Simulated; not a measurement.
# ClC3O3, r2SCAN: a self-consistent calculation at fixed positions

Program: an electronic-structure code (development build), plane waves with its own PAW datasets. The system is an isolated atom, molecule or cluster in a periodic box.

## Input

Lengths are in Å, energies in eV and positions fractional. Keys for the starting density, mixing and convergence are left out.

```yaml
crystal:
  lattice:
    - [12.272978, 0.0, 0.0]
    - [0.0, 12.81476, 0.0]
    - [0.0, 0.0, 9.630872]
  atoms:
    - { symbol: Cl, position: [0.529826109, 0.492747413, 0.519661987] }
    - { symbol: C, position: [0.41262502, 0.468074872, 0.465356043] }
    - { symbol: O, position: [0.326452655, 0.45554242, 0.416010763] }
    - { symbol: C, position: [0.580178312, 0.614057219, 0.552084051] }
    - { symbol: O, position: [0.609640873, 0.687349091, 0.583989237] }
    - { symbol: C, position: [0.615156909, 0.389447738, 0.547120092] }
    - { symbol: O, position: [0.673547345, 0.312650909, 0.565700324] }
kpoints:
  mp_grid: { grid: [1, 1, 1], shift: [0.0, 0.0, 0.0] }
magnetization:
  spin_polarized: false
scf:
  occupations: { method: fermi_dirac, width: 0.0257 }
  lower_state_search: "off"
hamiltonian:
  pseudopotentials: { kind: paw }
  xc: r2scan
basis:
  ecutwfc: 500
```

## Result

- Free energy: -3526.7687 eV per cell, -503.8241 eV per atom (its zero depends on the PAW datasets)
- Energy extrapolated to zero smearing: -3526.7509 eV per cell
- Valence electrons: 37
- k-points at the start of the run: 1
- Spin: not polarised

Electrons near each atom are the smooth valence density's integral over a sphere (radii in Å: Cl 1.28, C 1.06, O 0.95). The spheres may overlap, only waves up to 11 Å⁻¹ are summed, and the values aren't ionic charges.

| Atom | Electrons |
|---|---|
| Cl 1 | 7.53 |
| C 2 | 5.19 |
| O 3 | 5.97 |
| C 4 | 5.64 |
| O 5 | 6.19 |
| C 6 | 4.68 |
| O 7 | 5.83 |

Long-wave Fourier components of the smooth valence density, as its integral over the cell times exp(-iG·r), in electrons:

| h k l | d, Å | Re | Im |
|---|---|---|---|
| 0 1 0 | 12.815 | -26.4 | -2.76 |
| 1 0 0 | 12.273 | -25.9 | 7.34 |
| 0 0 1 | 9.631 | -32.7 | 4.59 |
| 1 1 0 | 8.864 | 19.1 | -1.19 |
| 1 -1 0 | 8.864 | 19.0 | -0.54 |
| 0 1 1 | 7.699 | 22.0 | 1.84 |
| 0 1 -1 | 7.699 | 25.0 | 3.51 |
| 1 0 1 | 7.577 | 14.7 | -10.4 |
| 1 0 -1 | 7.577 | 31.4 | -2.80 |
| 1 1 1 | 6.522 | -10.4 | 3.49 |
| 1 1 -1 | 6.522 | -24.5 | -1.37 |
| 1 -1 1 | 6.522 | -13.1 | 1.19 |
| 1 -1 -1 | 6.522 | -20.6 | 0.62 |
| 0 2 0 | 6.407 | 6.86 | 4.90 |

This state isn't known to be the ground state.
